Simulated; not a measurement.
# Y4Na4Au8, PBE: a self-consistent calculation at fixed positions

Program: an electronic-structure code (development build), plane waves with its own PAW datasets. The cell is a known structure type with other elements put in, at an estimated volume. It was generated, and needn't be a real material.

## Input

Lengths are in Å, energies in eV and positions fractional. Keys for the starting density, mixing and convergence are left out.

```yaml
crystal:
  lattice:
    - [-0.077719, 7.344013, 3.687854]
    - [5.488797, 0.0, 3.687854]
    - [5.644236, 0.0, -3.687854]
  atoms:
    - { symbol: "Y", position: [0.624, 0.688, 0.062] }
    - { symbol: "Y", position: [0.376, 0.312, 0.938] }
    - { symbol: Na, position: [0.124, 0.438, 0.312] }
    - { symbol: Na, position: [0.876, 0.562, 0.688] }
    - { symbol: "Y", position: [0.092, 0.954, 0.796] }
    - { symbol: "Y", position: [0.908, 0.046, 0.204] }
    - { symbol: Au, position: [0.624, 0.938, 0.272] }
    - { symbol: Au, position: [0.624, 0.438, 0.852] }
    - { symbol: Au, position: [0.376, 0.062, 0.728] }
    - { symbol: Au, position: [0.376, 0.562, 0.148] }
    - { symbol: Na, position: [0.624, 0.188, 0.562] }
    - { symbol: Na, position: [0.376, 0.812, 0.438] }
    - { symbol: Au, position: [0.125, 0.1685, 0.0435] }
    - { symbol: Au, position: [0.125, 0.7065, 0.5815] }
    - { symbol: Au, position: [0.875, 0.8315, 0.9565] }
    - { symbol: Au, position: [0.875, 0.2935, 0.4185] }
kpoints:
  mp_grid: { grid: [3, 3, 3], shift: [0.0, 0.0, 0.0] }
magnetization:
  spin_polarized: false
scf:
  occupations: { method: fermi_dirac, width: 0.0579 }
  lower_state_search: "off"
hamiltonian:
  pseudopotentials: { kind: paw }
  xc: pbe
basis:
  ecutwfc: 420
```

## Result

- Free energy: -126529.7093 eV per cell, -7908.1068 eV per atom (its zero depends on the PAW datasets)
- Energy extrapolated to zero smearing: -126529.6600 eV per cell
- Valence electrons: 232
- k-points at the start of the run: 10
- Spin: not polarised

Electrons near each atom are the smooth valence density's integral over a sphere (radii in Å: Y 1.40, Na 1.40, Au 1.40). The spheres may overlap, only waves up to 11 Å⁻¹ are summed, and the values aren't ionic charges.

| Atom | Electrons |
|---|---|
| Y 1 | 9.60 |
| Y 2 | 9.60 |
| Na 3 | 8.65 |
| Na 4 | 8.65 |
| Y 5 | 9.60 |
| Y 6 | 9.60 |
| Au 7 | 18.13 |
| Au 8 | 18.13 |
| Au 9 | 18.13 |
| Au 10 | 18.13 |
| Na 11 | 8.65 |
| Na 12 | 8.65 |
| Au 13 | 18.19 |
| Au 14 | 18.19 |
| Au 15 | 18.19 |
| Au 16 | 18.19 |

Long-wave Fourier components of the smooth valence density, as its integral over the cell times exp(-iG·r), in electrons:

| h k l | d, Å | Re | Im |
|---|---|---|---|
| 1 0 0 | 7.344 | 2.09 | 0.00 |
| 0 0 1 | 5.719 | 18.1 | 0.00 |
| 1 0 -1 | 5.719 | -18.1 | 0.00 |
| 0 1 0 | 5.625 | 8.44 | 0.00 |
| 1 1 0 | 5.625 | 8.44 | 0.00 |
| 1 1 1 | 4.436 | -2.74 | 0.00 |
| 1 -1 -1 | 4.436 | 2.74 | 0.00 |
| 1 0 1 | 3.845 | -2.06 | 0.00 |
| 2 0 -1 | 3.845 | 2.06 | 0.00 |
| 1 -1 0 | 3.816 | 4.39 | 0.00 |
| 2 1 0 | 3.816 | 4.39 | 0.00 |
| 2 0 0 | 3.672 | 6.57 | 0.00 |
| 0 1 -1 | 3.296 | -0.45 | 0.00 |
| 2 1 -1 | 3.296 | 0.45 | 0.00 |

This state isn't known to be the ground state.
